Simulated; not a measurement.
# Se2Lu2InNaS2, a composed functional: a self-consistent calculation at fixed positions

Program: an electronic-structure code (development build), plane waves with its own PAW datasets. The cell is a stack of two films. It was generated, and needn't be a real material.

## Input

Lengths are in Å, energies in eV and positions fractional. Keys for the starting density, mixing and convergence are left out.

```yaml
crystal:
  lattice:
    - [3.684345, 0.040575, 0.006828]
    - [1.877309, 3.388518, 0.01383]
    - [0.023698, 0.041741, 13.460229]
  atoms:
    - { symbol: Se, position: [0.019667, 0.047149, 0.077338] }
    - { symbol: Se, position: [0.508536, 0.342011, 0.295775] }
    - { symbol: Lu, position: [0.792475, 0.626584, 0.167257] }
    - { symbol: Lu, position: [0.160871, 0.958914, 0.459214] }
    - { symbol: In, position: [0.879605, 0.081508, 0.678835] }
    - { symbol: Na, position: [0.277534, 0.286751, 0.922834] }
    - { symbol: S, position: [0.07465, 0.451541, 0.563095] }
    - { symbol: S, position: [0.545645, 0.69594, 0.772438] }
kpoints:
  mp_grid: { grid: [6, 5, 2], shift: [0.0, 0.5, 0.5] }
magnetization:
  spin_polarized: false
scf:
  occupations: { method: gaussian, width: 0.0622 }
  lower_state_search: "off"
hamiltonian:
  pseudopotentials: { kind: paw }
  xc: { exchange: r2scan, correlation: pbesol }
basis:
  ecutwfc: 500
```

## Result

- Free energy: -49415.9247 eV per cell, -6176.9906 eV per atom (its zero depends on the PAW datasets)
- Energy extrapolated to zero smearing: -49415.9212 eV per cell
- Valence electrons: 116
- k-points at the start of the run: 30
- Spin: not polarised

Electrons near each atom are the smooth valence density's integral over a sphere (radii in Å: Se 1.40, Lu 1.40, In 1.40, Na 1.40, S 1.32). The spheres may overlap, only waves up to 11 Å⁻¹ are summed, and the values aren't ionic charges.

| Atom | Electrons |
|---|---|
| Se 1 | 15.59 |
| Se 2 | 15.30 |
| Lu 3 | 23.29 |
| Lu 4 | 23.10 |
| In 5 | 11.64 |
| Na 6 | 8.28 |
| S 7 | 5.77 |
| S 8 | 5.50 |

Long-wave Fourier components of the smooth valence density, as its integral over the cell times exp(-iG·r), in electrons:

| h k l | d, Å | Re | Im |
|---|---|---|---|
| 0 0 1 | 13.460 | -4.25 | -26.3 |
| 0 0 2 | 6.730 | 0.42 | -16.9 |
| 0 0 3 | 4.487 | -16.7 | -13.3 |
| 0 1 0 | 3.368 | 11.2 | -4.33 |
| 0 0 4 | 3.365 | -0.50 | 19.4 |
| 0 1 1 | 3.272 | -7.80 | 9.74 |
| 0 1 -1 | 3.262 | -19.1 | -12.2 |
| 1 1 0 | 3.261 | 13.5 | -14.4 |
| 1 0 0 | 3.203 | 18.6 | -0.44 |
| 1 1 1 | 3.174 | -23.3 | 3.24 |
| 1 1 -1 | 3.165 | -14.8 | -0.57 |
| 1 0 1 | 3.116 | 8.98 | 16.5 |
| 1 0 -1 | 3.116 | -8.81 | 12.6 |
| 0 1 2 | 3.019 | 37.7 | 0.79 |

This state isn't known to be the ground state.
